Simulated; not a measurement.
# C3O2H4, PBE: a self-consistent calculation at fixed positions

Program: an electronic-structure code (development build), plane waves with its own PAW datasets. The system is an isolated atom, molecule or cluster in a periodic box.

## Input

Lengths are in Å, energies in eV and positions fractional. Keys for the starting density, mixing and convergence are left out.

```yaml
crystal:
  lattice:
    - [11.249789, 0.0, 0.0]
    - [0.0, 12.609084, 0.0]
    - [0.0, 0.0, 10.290552]
  atoms:
    - { symbol: C, position: [0.541089719, 0.596152064, 0.501456069] }
    - { symbol: O, position: [0.612864951, 0.508302952, 0.430770877] }
    - { symbol: O, position: [0.44020271, 0.557452889, 0.570897957] }
    - { symbol: C, position: [0.445403619, 0.445224071, 0.527835408] }
    - { symbol: C, position: [0.545469335, 0.422924882, 0.474827362] }
    - { symbol: H, position: [0.589998472, 0.63421639, 0.57615113] }
    - { symbol: H, position: [0.523531394, 0.654599211, 0.423221973] }
    - { symbol: H, position: [0.387135049, 0.391606321, 0.576778027] }
    - { symbol: H, position: [0.556269265, 0.345400789, 0.447714485] }
kpoints:
  mp_grid: { grid: [1, 1, 1], shift: [0.0, 0.0, 0.0] }
magnetization:
  spin_polarized: false
scf:
  occupations: { method: gaussian, width: 0.1223 }
  lower_state_search: "off"
hamiltonian:
  pseudopotentials: { kind: paw }
  xc: pbe
basis:
  ecutwfc: 420
```

## Result

- Free energy: -1947.6397 eV per cell, -216.4044 eV per atom (its zero depends on the PAW datasets)
- Energy extrapolated to zero smearing: -1947.6397 eV per cell
- Valence electrons: 28
- k-points at the start of the run: 1
- Spin: not polarised

Electrons near each atom are the smooth valence density's integral over a sphere (radii in Å: C 1.06, O 0.95, H 0.66). The spheres may overlap, only waves up to 11 Å⁻¹ are summed, and the values aren't ionic charges.

| Atom | Electrons |
|---|---|
| C 1 | 4.67 |
| O 2 | 5.83 |
| O 3 | 5.86 |
| C 4 | 4.77 |
| C 5 | 5.03 |
| H 6 | 0.93 |
| H 7 | 0.87 |
| H 8 | 0.89 |
| H 9 | 0.95 |

Long-wave Fourier components of the smooth valence density, as its integral over the cell times exp(-iG·r), in electrons:

| h k l | d, Å | Re | Im |
|---|---|---|---|
| 0 1 0 | 12.609 | -24.2 | 1.63 |
| 1 0 0 | 11.250 | -24.2 | 2.79 |
| 0 0 1 | 10.291 | -25.3 | 0.27 |
| 1 1 0 | 8.394 | 20.4 | -3.93 |
| 1 -1 0 | 8.394 | 21.3 | -0.93 |
| 0 1 1 | 7.973 | 21.1 | -1.54 |
| 0 1 -1 | 7.973 | 22.7 | -1.16 |
| 1 0 1 | 7.593 | 25.0 | -3.08 |
| 1 0 -1 | 7.593 | 18.8 | -1.98 |
| 1 1 1 | 6.505 | -20.6 | 3.90 |
| 1 1 -1 | 6.505 | -16.3 | 2.97 |
| 1 -1 1 | 6.505 | -22.9 | 1.50 |
| 1 -1 -1 | 6.505 | -15.7 | 0.40 |
| 0 2 0 | 6.304 | 15.3 | -2.46 |

This state isn't known to be the ground state.
